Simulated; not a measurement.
# O, PBE: a self-consistent calculation at fixed positions

Program: an electronic-structure code (development build), plane waves with its own PAW datasets. The system is an isolated atom, molecule or cluster in a periodic box.

## Input

Lengths are in Å, energies in eV and positions fractional. Keys for the starting density, mixing and convergence are left out.

```yaml
crystal:
  lattice:
    - [8.578928, 0.0, 0.0]
    - [0.0, 10.93185, 0.0]
    - [0.0, 0.0, 11.690088]
  atoms:
    - { symbol: O, position: [0.962079, 0.72088, 0.810147] }
kpoints:
  mp_grid: { grid: [1, 1, 1], shift: [0.0, 0.0, 0.0] }
magnetization:
  spin_polarized: false
scf:
  occupations: { method: fermi_dirac, width: 0.0916 }
  lower_state_search: "off"
hamiltonian:
  pseudopotentials: { kind: paw }
  xc: pbe
basis:
  ecutwfc: 420
```

## Result

- Free energy: -560.3073 eV per cell, -560.3073 eV per atom (its zero depends on the PAW datasets)
- Energy extrapolated to zero smearing: -560.1324 eV per cell
- Valence electrons: 6
- k-points at the start of the run: 1
- Spin: not polarised

Electrons near each atom are the smooth valence density's integral over a sphere (radii in Å: O 0.95). The spheres may overlap, only waves up to 11 Å⁻¹ are summed, and the values aren't ionic charges.

| Atom | Electrons |
|---|---|
| O 1 | 5.00 |

Long-wave Fourier components of the smooth valence density, as its integral over the cell times exp(-iG·r), in electrons:

| h k l | d, Å | Re | Im |
|---|---|---|---|
| 0 0 1 | 11.690 | 2.16 | 5.43 |
| 0 1 0 | 10.932 | -1.06 | 5.73 |
| 1 0 0 | 8.579 | 5.56 | 1.35 |
| 0 1 1 | 7.985 | -5.57 | 1.10 |
| 0 1 -1 | 7.985 | 4.81 | 3.02 |
| 1 0 1 | 6.916 | 0.78 | 5.52 |
| 1 0 -1 | 6.916 | 3.22 | -4.55 |
| 1 1 0 | 6.749 | -2.27 | 5.07 |
| 1 -1 0 | 6.749 | 0.31 | -5.55 |
| 0 0 2 | 5.845 | -3.94 | 3.72 |
| 1 1 1 | 5.845 | -5.41 | -0.23 |
| 1 1 -1 | 5.845 | 3.78 | 3.88 |
| 1 -1 1 | 5.845 | 5.14 | -1.72 |
| 1 -1 -1 | 5.845 | -4.91 | -2.27 |

This state isn't known to be the ground state.
